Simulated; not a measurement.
# Hg2Pr2Cs2Se6, a composed functional: a self-consistent calculation at fixed positions

Program: an electronic-structure code (development build), plane waves with its own PAW datasets. The cell matches entry 4313798 of the Crystallography Open Database, at 0.979 times its volume per atom.

## Input

Lengths are in Å, energies in eV and positions fractional. Keys for the starting density, mixing and convergence are left out.

```yaml
crystal:
  lattice:
    - [2.15426741, 7.81566191, 0.0]
    - [2.15426741, -7.81566191, 0.0]
    - [0.0, 0.0, -11.1661818]
  atoms:
    - { symbol: Hg, position: [0.45597, 0.54403, 0.75] }
    - { symbol: Hg, position: [0.54403, 0.45597, 0.25] }
    - { symbol: Pr, position: [0.0, 0.0, 0.0] }
    - { symbol: Pr, position: [0.0, 0.0, 0.5] }
    - { symbol: Cs, position: [0.74318, 0.25682, 0.75] }
    - { symbol: Cs, position: [0.25682, 0.74318, 0.25] }
    - { symbol: Se, position: [0.37525, 0.62475, 0.95087] }
    - { symbol: Se, position: [0.62475, 0.37525, 0.45087] }
    - { symbol: Se, position: [0.62475, 0.37525, 0.04913] }
    - { symbol: Se, position: [0.37525, 0.62475, 0.54913] }
    - { symbol: Se, position: [0.0619, 0.9381, 0.75] }
    - { symbol: Se, position: [0.9381, 0.0619, 0.25] }
kpoints:
  mp_grid: { grid: [4, 4, 2], shift: [0.0, 0.0, 0.5] }
magnetization:
  spin_polarized: false
scf:
  occupations: { method: fermi_dirac }
  lower_state_search: "off"
hamiltonian:
  pseudopotentials: { kind: paw }
  xc:
    exchange: { pbe: { weight: 1.0, kappa: 0.607, mu: 0.216 } }
    correlation: pbe
basis:
  ecutwfc: 420
```

## Result

- Free energy: -85567.4346 eV per cell, -7130.6195 eV per atom (its zero depends on the PAW datasets)
- Energy extrapolated to zero smearing: -85566.9075 eV per cell
- Valence electrons: 180
- k-points at the start of the run: 7
- Spin: not polarised

Electrons near each atom are the smooth valence density's integral over a sphere (radii in Å: Hg 1.40, Pr 1.40, Cs 1.40, Se 1.40). The spheres may overlap, only waves up to 11 Å⁻¹ are summed, and the values aren't ionic charges.

| Atom | Electrons |
|---|---|
| Hg 1 | 18.70 |
| Hg 2 | 18.70 |
| Pr 3 | 10.39 |
| Pr 4 | 10.39 |
| Cs 5 | 6.71 |
| Cs 6 | 6.71 |
| Se 7 | 15.06 |
| Se 8 | 15.06 |
| Se 9 | 15.06 |
| Se 10 | 15.06 |
| Se 11 | 15.08 |
| Se 12 | 15.08 |

Long-wave Fourier components of the smooth valence density, as its integral over the cell times exp(-iG·r), in electrons:

| h k l | d, Å | Re | Im |
|---|---|---|---|
| 1 -1 0 | 7.816 | 60.6 | 0.00 |
| 1 -1 1 | 6.403 | -14.8 | 0.00 |
| 1 -1 -1 | 6.403 | 14.8 | 0.00 |
| 0 0 2 | 5.583 | -9.24 | 0.00 |
| 1 -1 2 | 4.543 | -18.3 | 0.00 |
| 1 -1 -2 | 4.543 | -18.3 | 0.00 |
| 0 1 0 | 4.154 | -26.7 | 0.00 |
| 1 0 0 | 4.154 | -26.7 | 0.00 |
| 2 -2 0 | 3.908 | -12.7 | 0.00 |
| 0 1 1 | 3.893 | -19.5 | 0.00 |
| 0 1 -1 | 3.893 | 19.5 | 0.00 |
| 1 0 1 | 3.893 | 19.5 | 0.00 |
| 1 0 -1 | 3.893 | -19.5 | 0.00 |
| 2 -2 1 | 3.688 | -2.65 | 0.00 |

This state isn't known to be the ground state.
